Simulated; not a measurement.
# Te4SnCdCu2, a composed functional +U: a self-consistent calculation at fixed positions

Program: an electronic-structure code (development build), plane waves with its own PAW datasets. The cell is a known structure type with other elements put in, at an estimated volume. It was generated, and needn't be a real material.

## Input

Lengths are in Å, energies in eV and positions fractional. Keys for the starting density, mixing and convergence are left out.

```yaml
crystal:
  lattice:
    - [0.0, 6.217908, 0.0]
    - [6.217908, 0.0, 0.0]
    - [3.108954, 3.108954, -6.077481]
  atoms:
    - { symbol: Te, position: [0.39975, 0.39975, 0.7247] }
    - { symbol: Te, position: [0.60025, 0.12445, 0.2753] }
    - { symbol: Te, position: [0.87555, 0.87555, 0.7247] }
    - { symbol: Te, position: [0.12445, 0.60025, 0.2753] }
    - { symbol: Sn, position: [0.5, 0.5, 0.0] }
    - { symbol: Cd, position: [0.0, 0.0, 0.0] }
    - { symbol: Cu, position: [0.75, 0.25, 0.5] }
    - { symbol: Cu, position: [0.25, 0.75, 0.5] }
kpoints:
  mp_grid: { grid: [3, 3, 3], shift: [0.0, 0.0, 0.5] }
magnetization:
  spin_polarized: false
scf:
  occupations: { method: fermi_dirac }
  lower_state_search: "off"
hamiltonian:
  pseudopotentials: { kind: paw }
  xc: { exchange: r2scan, correlation: pbe }
  hubbard:
    projectors: all-electron-ortho-atomic
    sites: [{ species: Cu, l: d, u_eff: 6.41 }]
basis:
  ecutwfc: 500
```

## Result

- Free energy: -55546.3088 eV per cell, -6943.2886 eV per atom (its zero depends on the PAW datasets)
- Energy extrapolated to zero smearing: -55546.3087 eV per cell
- Valence electrons: 136
- k-points at the start of the run: 6
- Spin: not polarised

Electrons near each atom are the smooth valence density's integral over a sphere (radii in Å: Te 1.40, Sn 1.40, Cd 1.40, Cu 1.40). The spheres may overlap, only waves up to 11 Å⁻¹ are summed, and the values aren't ionic charges.

| Atom | Electrons |
|---|---|
| Te 1 | 14.22 |
| Te 2 | 14.22 |
| Te 3 | 14.22 |
| Te 4 | 14.22 |
| Sn 5 | 12.33 |
| Cd 6 | 18.68 |
| Cu 7 | 18.57 |
| Cu 8 | 18.57 |

Eigenvalues of the Hubbard occupation matrices (for one spin):

- Cu 7 3d: 0.99 0.99 0.99 0.99 0.99
- Cu 8 3d: 0.99 0.99 0.99 0.99 0.99

Long-wave Fourier components of the smooth valence density, as its integral over the cell times exp(-iG·r), in electrons:

| h k l | d, Å | Re | Im |
|---|---|---|---|
| 0 0 1 | 6.077 | -14.4 | 0.00 |
| 0 1 0 | 5.536 | 3.35 | 0.00 |
| 0 1 1 | 5.536 | 3.35 | 0.00 |
| 1 0 0 | 5.536 | 3.35 | 0.00 |
| 1 0 1 | 5.536 | 3.35 | 0.00 |
| 1 1 1 | 4.397 | -6.48 | 0.00 |
| 1 -1 0 | 4.397 | -6.48 | 0.00 |
| 1 1 0 | 3.562 | 55.4 | 42.2 |
| 1 1 2 | 3.562 | 55.4 | -42.2 |
| 1 -1 1 | 3.562 | 55.4 | 42.2 |
| 1 -1 -1 | 3.562 | 55.4 | -42.2 |
| 0 1 2 | 3.395 | 8.33 | 0.00 |
| 0 1 -1 | 3.395 | 8.33 | 0.00 |
| 1 0 2 | 3.395 | 8.33 | 0.00 |

This state isn't known to be the ground state.
